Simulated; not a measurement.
# Se3TaCu2Al2, revPBE: a self-consistent calculation at fixed positions

Program: an electronic-structure code (development build), plane waves with its own PAW datasets. The cell is a crystal's, with a point defect. It was generated, and needn't be a real material.

## Input

Lengths are in Å, energies in eV and positions fractional. Keys for the starting density, mixing and convergence are left out.

```yaml
crystal:
  lattice:
    - [0.007547, 5.527676, -0.033216]
    - [5.628298, 0.007547, 0.059533]
    - [2.760043, 2.799904, -5.407478]
  atoms:
    - { symbol: Se, position: [0.349844, 0.370486, 0.769067] }
    - { symbol: Se, position: [0.623302, 0.130052, 0.24564] }
    - { symbol: Ta, position: [0.902069, 0.855124, 0.750848] }
    - { symbol: Se, position: [0.149919, 0.612352, 0.254011] }
    - { symbol: Cu, position: [0.986309, 0.993914, 0.012635] }
    - { symbol: Cu, position: [0.750175, 0.248483, 0.508009] }
    - { symbol: Al, position: [0.510155, 0.495114, 0.014688] }
    - { symbol: Al, position: [0.24126, 0.749812, 0.501667] }
kpoints:
  mp_grid: { grid: [4, 4, 4], shift: [0.5, 0.0, 0.0] }
magnetization:
  spin_polarized: false
scf:
  occupations: { method: fermi_dirac }
  lower_state_search: "off"
hamiltonian:
  pseudopotentials: { kind: paw }
  xc: revpbe
basis:
  ecutwfc: 420
```

## Result

- Free energy: -40693.4661 eV per cell, -5086.6833 eV per atom (its zero depends on the PAW datasets)
- Energy extrapolated to zero smearing: -40693.3517 eV per cell
- Valence electrons: 105
- k-points at the start of the run: 32
- Spin: not polarised

Electrons near each atom are the smooth valence density's integral over a sphere (radii in Å: Se 1.40, Ta 1.40, Cu 1.40, Al 1.40). The spheres may overlap, only waves up to 11 Å⁻¹ are summed, and the values aren't ionic charges.

| Atom | Electrons |
|---|---|
| Se 1 | 15.16 |
| Se 2 | 15.28 |
| Ta 3 | 11.47 |
| Se 4 | 15.29 |
| Cu 5 | 18.75 |
| Cu 6 | 18.55 |
| Al 7 | 2.65 |
| Al 8 | 2.78 |

Long-wave Fourier components of the smooth valence density, as its integral over the cell times exp(-iG·r), in electrons:

| h k l | d, Å | Re | Im |
|---|---|---|---|
| 0 0 1 | 5.419 | 1.72 | -4.29 |
| 0 1 0 | 5.038 | 11.2 | -18.0 |
| 0 1 1 | 4.951 | 16.4 | 10.9 |
| 1 0 1 | 4.948 | 16.8 | -13.9 |
| 1 0 0 | 4.900 | 13.8 | 10.2 |
| 1 1 1 | 3.949 | 3.98 | -0.50 |
| 1 -1 0 | 3.938 | -4.25 | 2.25 |
| 1 -1 1 | 3.222 | 35.6 | 39.2 |
| 1 1 0 | 3.201 | 30.4 | 42.8 |
| 1 1 2 | 3.182 | 29.1 | -42.9 |
| 1 -1 -1 | 3.151 | 29.4 | -37.0 |
| 0 1 -1 | 3.070 | 11.0 | 17.0 |
| 1 0 2 | 3.041 | 20.6 | 18.3 |
| 0 1 2 | 3.011 | 17.9 | -14.8 |

This state isn't known to be the ground state.
